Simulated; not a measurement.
# Sr4Cu2O6, r2SCAN: a self-consistent calculation at fixed positions

Program: an electronic-structure code (development build), plane waves with its own PAW datasets. The cell matches entry 2002247 of the Crystallography Open Database, at 0.968 times its volume per atom.

## Input

Lengths are in Å, energies in eV and positions fractional. Keys for the starting density, mixing and convergence are left out.

```yaml
crystal:
  lattice:
    - [0.0, 0.0, 3.44786204]
    - [12.55279011, 0.0, 0.0]
    - [0.0, 3.8703117, 0.0]
  atoms:
    - { symbol: Sr, position: [0.0, 0.3524, 0.5], spin: 0.0 }
    - { symbol: Sr, position: [0.5, 0.8524, 0.0], spin: 0.0 }
    - { symbol: Sr, position: [0.0, 0.6476, 0.5], spin: 0.0 }
    - { symbol: Sr, position: [0.5, 0.1476, 0.0], spin: 0.0 }
    - { symbol: Cu, position: [0.0, 0.0, 0.5], spin: 1.0 }
    - { symbol: Cu, position: [0.5, 0.5, 0.0], spin: 1.0 }
    - { symbol: O, position: [0.0, 0.154, 0.5], spin: 0.0 }
    - { symbol: O, position: [0.5, 0.654, 0.0], spin: 0.0 }
    - { symbol: O, position: [0.0, 0.846, 0.5], spin: 0.0 }
    - { symbol: O, position: [0.5, 0.346, 0.0], spin: 0.0 }
    - { symbol: O, position: [0.0, 0.0, 0.0], spin: 0.0 }
    - { symbol: O, position: [0.5, 0.5, 0.5], spin: 0.0 }
kpoints:
  mp_grid: { grid: [5, 2, 5], shift: [0.0, 0.0, 0.0] }
magnetization:
  spin_polarized: true
scf:
  occupations: { method: fermi_dirac }
hamiltonian:
  pseudopotentials: { kind: paw }
  xc: r2scan
basis:
  ecutwfc: 500
```

## Result

- Free energy: -30906.4170 eV per cell, -2575.5347 eV per atom (its zero depends on the PAW datasets)
- Energy extrapolated to zero smearing: -30906.3842 eV per cell
- Valence electrons: 114
- k-points at the start of the run: 18
- Spin: collinear
- Total spin moment of the cell: about 0.4 μB

Electrons near each atom are the smooth valence density's integral over a sphere (radii in Å: Sr 1.40, Cu 1.40, O 0.95). The spheres may overlap, only waves up to 11 Å⁻¹ are summed, and the values aren't ionic charges. The spin moments are the program's own, from other spheres that don't overlap.

| Atom | Electrons | Spin moment, μB |
|---|---|---|
| Sr 1 | 8.16 | 0.00 |
| Sr 2 | 8.16 | 0.00 |
| Sr 3 | 8.16 | 0.00 |
| Sr 4 | 8.16 | 0.00 |
| Cu 5 | 19.24 | 0.12 |
| Cu 6 | 19.24 | 0.12 |
| O 7 | 5.69 | 0.01 |
| O 8 | 5.69 | 0.01 |
| O 9 | 5.69 | 0.01 |
| O 10 | 5.69 | 0.01 |
| O 11 | 5.74 | 0.03 |
| O 12 | 5.74 | 0.03 |

Long-wave Fourier components of the smooth valence density, as its integral over the cell times exp(-iG·r), in electrons:

| h k l | d, Å | Re | Im |
|---|---|---|---|
| 0 2 0 | 6.276 | 29.5 | 0.00 |
| 0 1 1 | 3.699 | -18.8 | 0.00 |
| 0 1 -1 | 3.699 | -18.8 | 0.00 |
| 1 1 0 | 3.325 | 38.3 | 0.00 |
| 1 -1 0 | 3.325 | 38.3 | 0.00 |
| 0 4 0 | 3.138 | 7.97 | 0.00 |
| 0 3 1 | 2.841 | -18.6 | 0.00 |
| 0 3 -1 | 2.841 | -18.6 | 0.00 |
| 1 3 0 | 2.661 | 34.4 | 0.00 |
| 1 -3 0 | 2.661 | 34.4 | 0.00 |
| 1 0 1 | 2.575 | -50.3 | 0.00 |
| 1 0 -1 | 2.575 | -50.3 | 0.00 |
| 1 2 1 | 2.382 | -8.92 | 0.00 |
| 1 2 -1 | 2.382 | -8.92 | 0.00 |

This state isn't known to be the ground state.
